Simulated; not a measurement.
# Pd3Nd, PBE +U: a self-consistent calculation at fixed positions

Program: an electronic-structure code (development build), plane waves with its own PAW datasets. The cell is a known structure type with other elements put in, at an estimated volume. It was generated, and needn't be a real material.

## Input

Lengths are in Å, energies in eV and positions fractional. Keys for the starting density, mixing and convergence are left out.

```yaml
crystal:
  lattice:
    - [4.33664093, 0.0, 0.0]
    - [0.0, 4.33664093, 0.0]
    - [0.0, 0.0, 4.33664093]
  atoms:
    - { symbol: Pd, position: [0.0, 0.5, 0.5], spin: 1.0 }
    - { symbol: Pd, position: [0.5, 0.0, 0.5], spin: -1.0 }
    - { symbol: Pd, position: [0.5, 0.5, 0.0], spin: 1.0 }
    - { symbol: Nd, position: [0.0, 0.0, 0.0], spin: -3.0 }
kpoints:
  mp_grid: { grid: [4, 4, 4], shift: [0.5, 0.5, 0.5] }
magnetization:
  spin_polarized: true
scf:
  occupations: { method: fermi_dirac }
hamiltonian:
  pseudopotentials: { kind: paw }
  xc: pbe
  hubbard:
    projectors: all-electron-ortho-atomic
    sites: [{ species: Nd, l: f, u_eff: 4.43 }]
basis:
  ecutwfc: 420
```

## Result

- Free energy: -28251.7236 eV per cell, -7062.9309 eV per atom (its zero depends on the PAW datasets)
- Energy extrapolated to zero smearing: -28251.6722 eV per cell
- Valence electrons: 68
- k-points at the start of the run: 32 (the crystal's symmetry wasn't imposed)
- Spin: collinear
- Total spin moment of the cell: about -3.2 μB

Electrons near each atom are the smooth valence density's integral over a sphere (radii in Å: Pd 1.40, Nd 1.40). The spheres may overlap, only waves up to 11 Å⁻¹ are summed, and the values aren't ionic charges. The spin moments are the program's own, from other spheres that don't overlap.

| Atom | Electrons | Spin moment, μB |
|---|---|---|
| Pd 1 | 17.15 | 0.00 |
| Pd 2 | 17.15 | 0.00 |
| Pd 3 | 17.15 | 0.00 |
| Nd 4 | 11.48 | -3.03 |

Eigenvalues of the Hubbard occupation matrices (spin up; spin down):

- Nd 4 4f: 0.01 0.01 0.01 0.01 0.01 0.01 0.01; 0.01 0.01 0.01 0.02 1.00 1.00 1.00

Long-wave Fourier components of the smooth valence density, as its integral over the cell times exp(-iG·r), in electrons:

| h k l | d, Å | Re | Im |
|---|---|---|---|
| 0 0 1 | 4.337 | -5.24 | 0.00 |
| 0 1 0 | 4.337 | -5.24 | 0.00 |
| 1 0 0 | 4.337 | -5.24 | 0.00 |
| 0 1 1 | 3.067 | -5.19 | 0.00 |
| 0 1 -1 | 3.067 | -5.19 | 0.00 |
| 1 0 1 | 3.067 | -5.19 | 0.00 |
| 1 0 -1 | 3.067 | -5.19 | 0.00 |
| 1 1 0 | 3.067 | -5.19 | 0.00 |
| 1 -1 0 | 3.067 | -5.19 | 0.00 |
| 1 1 1 | 2.504 | 34.5 | 0.00 |
| 1 1 -1 | 2.504 | 34.5 | 0.00 |
| 1 -1 1 | 2.504 | 34.5 | 0.00 |
| 1 -1 -1 | 2.504 | 34.5 | 0.00 |
| 0 0 2 | 2.168 | 28.7 | 0.00 |

This state isn't known to be the ground state. An open f shell has many self-consistent states, and a run often ends in a higher one.
